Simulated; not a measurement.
# HfH, PBE: a self-consistent calculation at fixed positions

Program: an electronic-structure code (development build), plane waves with its own PAW datasets. The system is an isolated atom, molecule or cluster in a periodic box.

## Input

Lengths are in Å, energies in eV and positions fractional. Keys for the starting density, mixing and convergence are left out.

```yaml
crystal:
  lattice:
    - [10.321668, 0.0, 0.0]
    - [0.0, 10.535732, 0.0]
    - [0.0, 0.0, 9.912879]
  atoms:
    - { symbol: Hf, position: [0.825782, 0.054856, 0.784] }
    - { symbol: H, position: [0.0014, 0.925609, 0.838944] }
kpoints:
  mp_grid: { grid: [1, 1, 1], shift: [0.0, 0.0, 0.0] }
magnetization:
  spin_polarized: false
scf:
  occupations: { method: fermi_dirac }
  lower_state_search: "off"
hamiltonian:
  pseudopotentials: { kind: paw }
  xc: pbe
basis:
  ecutwfc: 420
```

## Result

- Free energy: -15730.4350 eV per cell, -7865.2175 eV per atom (its zero depends on the PAW datasets)
- Energy extrapolated to zero smearing: -15730.2856 eV per cell
- Valence electrons: 27
- k-points at the start of the run: 1
- Spin: not polarised

Electrons near each atom are the smooth valence density's integral over a sphere (radii in Å: Hf 1.40, H 0.66). The spheres may overlap, only waves up to 11 Å⁻¹ are summed, and the values aren't ionic charges.

| Atom | Electrons |
|---|---|
| Hf 1 | 23.54 |
| H 2 | 0.56 |

Long-wave Fourier components of the smooth valence density, as its integral over the cell times exp(-iG·r), in electrons:

| h k l | d, Å | Re | Im |
|---|---|---|---|
| 0 1 0 | 10.536 | 24.3 | -7.80 |
| 1 0 0 | 10.322 | 12.5 | 21.9 |
| 0 0 1 | 9.913 | 5.83 | 25.0 |
| 1 1 0 | 7.373 | 18.3 | 16.6 |
| 1 -1 0 | 7.373 | 4.09 | 23.0 |
| 0 1 1 | 7.220 | 12.6 | 21.1 |
| 0 1 -1 | 7.220 | -2.10 | -24.0 |
| 1 0 1 | 7.150 | -17.6 | 16.0 |
| 1 0 -1 | 7.150 | 23.3 | -7.09 |
| 1 1 1 | 5.916 | -11.5 | 20.6 |
| 1 1 -1 | 5.916 | 19.5 | -13.5 |
| 1 -1 1 | 5.916 | -20.5 | 8.24 |
| 1 -1 -1 | 5.916 | 22.7 | 0.76 |
| 0 2 0 | 5.268 | 17.7 | -13.2 |

This state isn't known to be the ground state.
